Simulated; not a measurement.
# KCrF6Rb2, a composed functional: a self-consistent calculation at fixed positions

Program: an electronic-structure code (development build), plane waves with its own PAW datasets. The cell is a known structure type with other elements put in, at an estimated volume. It was generated, and needn't be a real material.

## Input

Lengths are in Å, energies in eV and positions fractional. Keys for the starting density, mixing and convergence are left out.

```yaml
crystal:
  lattice:
    - [0.0, 4.47563, 4.47563]
    - [4.47563, 0.0, 4.47563]
    - [4.47563, 4.47563, 0.0]
  atoms:
    - { symbol: K, position: [0.5, 0.5, 0.5] }
    - { symbol: Cr, position: [0.0, 0.0, 0.0] }
    - { symbol: F, position: [0.785, 0.215, 0.215] }
    - { symbol: F, position: [0.215, 0.785, 0.215] }
    - { symbol: F, position: [0.215, 0.785, 0.785] }
    - { symbol: F, position: [0.785, 0.215, 0.785] }
    - { symbol: F, position: [0.215, 0.215, 0.785] }
    - { symbol: F, position: [0.785, 0.785, 0.215] }
    - { symbol: Rb, position: [0.25, 0.25, 0.25] }
    - { symbol: Rb, position: [0.75, 0.75, 0.75] }
kpoints:
  mp_grid: { grid: [4, 4, 4], shift: [0.0, 0.0, 0.0] }
magnetization:
  spin_polarized: false
scf:
  occupations: { method: cold, width: 0.0333 }
  lower_state_search: "off"
hamiltonian:
  pseudopotentials: { kind: paw }
  xc: { exchange: r2scan, correlation: pbesol }
basis:
  ecutwfc: 500
```

## Result

- Free energy: -16380.1081 eV per cell, -1638.0108 eV per atom (its zero depends on the PAW datasets)
- Energy extrapolated to zero smearing: -16380.1027 eV per cell
- Valence electrons: 83
- k-points at the start of the run: 8
- Spin: not polarised

Electrons near each atom are the smooth valence density's integral over a sphere (radii in Å: K 1.40, Cr 1.40, F 0.96, Rb 1.40). The spheres may overlap, only waves up to 11 Å⁻¹ are summed, and the values aren't ionic charges.

| Atom | Electrons |
|---|---|
| K 1 | 7.90 |
| Cr 2 | 14.18 |
| F 3 | 6.76 |
| F 4 | 6.76 |
| F 5 | 6.76 |
| F 6 | 6.76 |
| F 7 | 6.76 |
| F 8 | 6.76 |
| Rb 9 | 7.45 |
| Rb 10 | 7.45 |

Long-wave Fourier components of the smooth valence density, as its integral over the cell times exp(-iG·r), in electrons:

| h k l | d, Å | Re | Im |
|---|---|---|---|
| 0 0 1 | 5.168 | 13.3 | 0.00 |
| 0 1 0 | 5.168 | 13.3 | 0.00 |
| 1 0 0 | 5.168 | 13.3 | 0.00 |
| 1 1 1 | 5.168 | 13.3 | 0.00 |
| 0 1 1 | 4.476 | 19.8 | 0.00 |
| 1 0 1 | 4.476 | 19.8 | 0.00 |
| 1 1 0 | 4.476 | 19.8 | 0.00 |
| 0 1 -1 | 3.165 | 14.5 | 0.00 |
| 1 0 -1 | 3.165 | 14.5 | 0.00 |
| 1 1 2 | 3.165 | 14.5 | 0.00 |
| 1 2 1 | 3.165 | 14.5 | 0.00 |
| 1 -1 0 | 3.165 | 14.5 | 0.00 |
| 2 1 1 | 3.165 | 14.5 | 0.00 |
| 0 1 2 | 2.699 | 2.15 | 0.00 |

This state isn't known to be the ground state.
